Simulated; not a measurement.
# C4B4Nd2, PBE: a self-consistent calculation at fixed positions

Program: an electronic-structure code (development build), plane waves with its own PAW datasets. The cell is strained, with displaced atoms. It was generated, and needn't be a real material.

## Input

Lengths are in Å, energies in eV and positions fractional. Keys for the starting density, mixing and convergence are left out.

```yaml
crystal:
  lattice:
    - [5.445192, -0.024223, -0.079159]
    - [-0.024223, 5.514553, -0.031883]
    - [-0.055393, -0.02231, 3.834356]
  atoms:
    - { symbol: C, position: [0.150501, 0.6654, 0.466561] }
    - { symbol: C, position: [0.327357, 0.169277, 0.489209] }
    - { symbol: C, position: [0.856675, 0.32466, 0.508719] }
    - { symbol: C, position: [0.647084, 0.838748, 0.467806] }
    - { symbol: B, position: [0.341393, 0.848276, 0.50909] }
    - { symbol: B, position: [0.139097, 0.372033, 0.470655] }
    - { symbol: B, position: [0.664048, 0.165767, 0.499908] }
    - { symbol: B, position: [0.850079, 0.644305, 0.469118] }
    - { symbol: Nd, position: [0.975715, 0.021538, 0.018953] }
    - { symbol: Nd, position: [0.505587, 0.505332, 0.041301] }
kpoints:
  mp_grid: { grid: [4, 3, 5], shift: [0.5, 0.0, 0.0] }
magnetization:
  spin_polarized: false
scf:
  occupations: { method: fermi_dirac }
  lower_state_search: "off"
hamiltonian:
  pseudopotentials: { kind: paw }
  xc: pbe
basis:
  ecutwfc: 420
```

## Result

- Free energy: -16288.7373 eV per cell, -1628.8737 eV per atom (its zero depends on the PAW datasets)
- Energy extrapolated to zero smearing: -16288.2001 eV per cell
- Valence electrons: 56
- k-points at the start of the run: 30
- Spin: not polarised

Electrons near each atom are the smooth valence density's integral over a sphere (radii in Å: C 1.06, B 1.15, Nd 1.40). The spheres may overlap, only waves up to 11 Å⁻¹ are summed, and the values aren't ionic charges.

| Atom | Electrons |
|---|---|
| C 1 | 4.30 |
| C 2 | 3.98 |
| C 3 | 4.41 |
| C 4 | 4.06 |
| B 5 | 3.58 |
| B 6 | 3.82 |
| B 7 | 3.67 |
| B 8 | 3.49 |
| Nd 9 | 11.61 |
| Nd 10 | 11.62 |

Long-wave Fourier components of the smooth valence density, as its integral over the cell times exp(-iG·r), in electrons:

| h k l | d, Å | Re | Im |
|---|---|---|---|
| 0 1 0 | 5.514 | -0.41 | -1.26 |
| 1 0 0 | 5.443 | 0.75 | 1.77 |
| 1 -1 0 | 3.892 | 10.6 | 3.02 |
| 1 1 0 | 3.856 | 11.5 | -0.77 |
| 0 0 1 | 3.833 | -2.29 | -5.12 |
| 1 0 -1 | 3.178 | -0.53 | 0.72 |
| 0 1 -1 | 3.165 | -0.45 | -1.74 |
| 0 1 1 | 3.130 | 1.10 | 0.76 |
| 1 0 1 | 3.092 | -0.50 | 2.20 |
| 1 1 -1 | 2.759 | 14.7 | 1.28 |
| 0 2 0 | 2.757 | 5.40 | -1.89 |
| 1 -1 -1 | 2.748 | 15.0 | 3.41 |
| 2 0 0 | 2.722 | 6.39 | 1.04 |
| 1 -1 1 | 2.714 | 15.5 | -1.01 |

This state isn't known to be the ground state.
